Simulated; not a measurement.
# Tl2Gd2Ti2, LDA: a self-consistent calculation at fixed positions

Program: an electronic-structure code (development build), plane waves with its own PAW datasets. The cell is a known structure type with other elements put in, at an estimated volume. It was generated, and needn't be a real material.

## Input

Lengths are in Å, energies in eV and positions fractional. Keys for the starting density, mixing and convergence are left out.

```yaml
crystal:
  lattice:
    - [0.0, 4.27893232, 0.0]
    - [4.27893232, 0.0, 0.0]
    - [2.13946616, 2.13946616, -8.10165601]
  atoms:
    - { symbol: Tl, position: [0.122, 0.122, 0.756] }
    - { symbol: Tl, position: [0.878, 0.878, 0.244] }
    - { symbol: Gd, position: [0.327, 0.327, 0.346] }
    - { symbol: Gd, position: [0.673, 0.673, 0.654] }
    - { symbol: Ti, position: [0.5, 0.0, 0.0] }
    - { symbol: Ti, position: [0.0, 0.5, 0.0] }
kpoints:
  mp_grid: { grid: [4, 4, 3], shift: [0.0, 0.0, 0.0] }
magnetization:
  spin_polarized: false
scf:
  occupations: { method: fermi_dirac }
  lower_state_search: "off"
hamiltonian:
  pseudopotentials: { kind: paw }
  xc: lda
basis:
  ecutwfc: 420
```

## Result

- Free energy: -45435.1647 eV per cell, -7572.5275 eV per atom (its zero depends on the PAW datasets)
- Energy extrapolated to zero smearing: -45434.2141 eV per cell
- Valence electrons: 86
- k-points at the start of the run: 17
- Spin: not polarised

Electrons near each atom are the smooth valence density's integral over a sphere (radii in Å: Tl 1.40, Gd 1.40, Ti 1.40). The spheres may overlap, only waves up to 11 Å⁻¹ are summed, and the values aren't ionic charges.

| Atom | Electrons |
|---|---|
| Tl 1 | 11.61 |
| Tl 2 | 11.61 |
| Gd 3 | 15.84 |
| Gd 4 | 15.84 |
| Ti 5 | 10.74 |
| Ti 6 | 10.74 |

Long-wave Fourier components of the smooth valence density, as its integral over the cell times exp(-iG·r), in electrons:

| h k l | d, Å | Re | Im |
|---|---|---|---|
| 0 0 1 | 8.102 | 4.42 | 0.00 |
| 0 1 0 | 4.137 | 0.94 | 0.00 |
| 0 1 1 | 4.137 | 0.94 | 0.00 |
| 1 0 0 | 4.137 | 0.94 | 0.00 |
| 1 0 1 | 4.137 | 0.94 | 0.00 |
| 0 0 2 | 4.051 | -9.65 | 0.00 |
| 0 1 2 | 3.354 | 12.4 | 0.00 |
| 0 1 -1 | 3.354 | 12.4 | 0.00 |
| 1 0 2 | 3.354 | 12.4 | 0.00 |
| 1 0 -1 | 3.354 | 12.4 | 0.00 |
| 1 1 1 | 3.026 | 20.6 | 0.00 |
| 1 -1 0 | 3.026 | 20.6 | 0.00 |
| 1 1 0 | 2.834 | -24.7 | 0.00 |
| 1 1 2 | 2.834 | -24.7 | 0.00 |

This state isn't known to be the ground state.
